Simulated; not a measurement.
# Zr4B8, a composed functional: a self-consistent calculation at fixed positions

Program: an electronic-structure code (development build), plane waves with its own PAW datasets. The cell is a known structure type with other elements put in, at an estimated volume. It was generated, and needn't be a real material.

## Input

Lengths are in Å, energies in eV and positions fractional. Keys for the starting density, mixing and convergence are left out.

```yaml
crystal:
  lattice:
    - [4.595659, 0.0, 0.0]
    - [-2.29783, 3.979961, 0.0]
    - [0.0, 0.0, 7.606392]
  atoms:
    - { symbol: Zr, position: [0.3333, 0.6667, 0.058] }
    - { symbol: Zr, position: [0.6666, 0.3333, 0.558] }
    - { symbol: Zr, position: [0.3333, 0.6667, 0.442] }
    - { symbol: Zr, position: [0.6667, 0.3334, 0.942] }
    - { symbol: B, position: [0.833, 0.666, 0.25] }
    - { symbol: B, position: [0.167, 0.833, 0.75] }
    - { symbol: B, position: [0.334, 0.167, 0.25] }
    - { symbol: B, position: [0.167, 0.334, 0.75] }
    - { symbol: B, position: [0.833, 0.167, 0.25] }
    - { symbol: B, position: [0.666, 0.833, 0.75] }
    - { symbol: B, position: [0.0, 0.0, 0.0] }
    - { symbol: B, position: [0.0, 0.0, 0.5] }
kpoints:
  mp_grid: { grid: [5, 5, 3], shift: [0.0, 0.0, 0.0] }
magnetization:
  spin_polarized: false
scf:
  occupations: { method: cold, width: 0.0135 }
  lower_state_search: "off"
hamiltonian:
  pseudopotentials: { kind: paw }
  xc: { exchange: r2scan, correlation: pbesol }
basis:
  ecutwfc: 500
```

## Result

- Free energy: -18060.8848 eV per cell, -1505.0737 eV per atom (its zero depends on the PAW datasets)
- Energy extrapolated to zero smearing: -18060.8849 eV per cell
- Valence electrons: 72
- k-points at the start of the run: 24
- Spin: not polarised

Electrons near each atom are the smooth valence density's integral over a sphere (radii in Å: Zr 1.40, B 1.15). The spheres may overlap, only waves up to 11 Å⁻¹ are summed, and the values aren't ionic charges.

| Atom | Electrons |
|---|---|
| Zr 1 | 10.33 |
| Zr 2 | 10.33 |
| Zr 3 | 10.33 |
| Zr 4 | 10.33 |
| B 5 | 2.56 |
| B 6 | 2.56 |
| B 7 | 2.56 |
| B 8 | 2.56 |
| B 9 | 2.56 |
| B 10 | 2.56 |
| B 11 | 2.54 |
| B 12 | 2.54 |

Long-wave Fourier components of the smooth valence density, as its integral over the cell times exp(-iG·r), in electrons:

| h k l | d, Å | Re | Im |
|---|---|---|---|
| 0 1 0 | 3.980 | -10.0 | 0.00 |
| 1 0 0 | 3.980 | -10.0 | 0.00 |
| 1 -1 0 | 3.980 | -10.0 | -0.01 |
| 0 0 2 | 3.803 | 15.3 | 0.00 |
| 0 1 1 | 3.526 | 5.79 | 0.00 |
| 0 1 -1 | 3.526 | -5.80 | 0.00 |
| 1 0 1 | 3.526 | -5.79 | 0.00 |
| 1 0 -1 | 3.526 | 5.80 | 0.00 |
| 1 -1 1 | 3.526 | 5.80 | 0.00 |
| 1 -1 -1 | 3.526 | -5.80 | 0.00 |
| 0 1 2 | 2.750 | -6.74 | 0.00 |
| 0 1 -2 | 2.750 | -6.73 | 0.00 |
| 1 0 2 | 2.750 | -6.74 | 0.00 |
| 1 0 -2 | 2.750 | -6.73 | 0.00 |

This state isn't known to be the ground state.
